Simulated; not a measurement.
# HgAg2I4, HSE06: a self-consistent calculation at fixed positions

Program: an electronic-structure code (development build), plane waves with its own PAW datasets. The cell matches entry 1010459 of the Crystallography Open Database, at 1.036 times its volume per atom.

## Input

Lengths are in Å, energies in eV and positions fractional. Keys for the starting density, mixing and convergence are left out.

```yaml
crystal:
  lattice:
    - [6.414448, 0.0, 0.0]
    - [0.0, 6.414448, 0.0]
    - [0.0, 0.0, 6.414448]
  atoms:
    - { symbol: Hg, position: [0.0, 0.0, 0.0] }
    - { symbol: Ag, position: [0.0, 0.5, 0.5] }
    - { symbol: Ag, position: [0.5, 0.0, 0.5] }
    - { symbol: I, position: [0.27, 0.27, 0.225] }
    - { symbol: I, position: [0.27, 0.73, 0.775] }
    - { symbol: I, position: [0.73, 0.73, 0.225] }
    - { symbol: I, position: [0.73, 0.27, 0.775] }
kpoints:
  mp_grid: { grid: [2, 2, 2], shift: [0, 0, 0] }
magnetization:
  spin_polarized: false
scf:
  occupations: { method: fermi_dirac }
hamiltonian:
  pseudopotentials: { kind: paw }
  xc: hse06
basis:
  ecutwfc: 420
```

## Result

The hybrid ran on the mesh above. Its free energy and density were then corrected to a 3×3×3 mesh, by adding the change that a PBE run showed between the two meshes.

- Free energy: -59077.2587 eV per cell, -8439.6084 eV per atom (its zero depends on the PAW datasets)
- Valence electrons: 126
- k-points at the start of the run: 6
- Spin: not polarised

Electrons near each atom are the smooth valence density's integral over a sphere (radii in Å: Hg 1.40, Ag 1.40, I 1.40). The spheres may overlap, only waves up to 11 Å⁻¹ are summed, and the values aren't ionic charges.

| Atom | Electrons |
|---|---|
| Hg 1 | 18.51 |
| Ag 2 | 17.96 |
| Ag 3 | 17.96 |
| I 4 | 15.08 |
| I 5 | 15.08 |
| I 6 | 15.08 |
| I 7 | 15.08 |

Long-wave Fourier components of the smooth valence density, as the integral over the cell of the density times exp(-iG·r), in electrons:

| h k l | d, Å | Re | Im |
|---|---|---|---|
| 0 0 1 | 6.414 | -7.26 | 0.00 |
| 0 1 0 | 6.414 | 10.3 | 0.00 |
| 1 0 0 | 6.414 | 10.3 | 0.00 |
| 0 1 1 | 4.536 | 14.8 | 0.00 |
| 0 1 -1 | 4.536 | 14.8 | 0.00 |
| 1 0 1 | 4.536 | 14.8 | 0.00 |
| 1 0 -1 | 4.536 | 14.8 | 0.00 |
| 1 1 0 | 4.536 | -14.6 | 0.00 |
| 1 -1 0 | 4.536 | -14.6 | 0.00 |
| 1 1 1 | 3.703 | 43.3 | 46.0 |
| 1 1 -1 | 3.703 | 43.3 | -46.0 |
| 1 -1 1 | 3.703 | 43.3 | -46.0 |
| 1 -1 -1 | 3.703 | 43.3 | 46.0 |
| 0 0 2 | 3.207 | -0.89 | 0.00 |

This state isn't known to be the ground state.
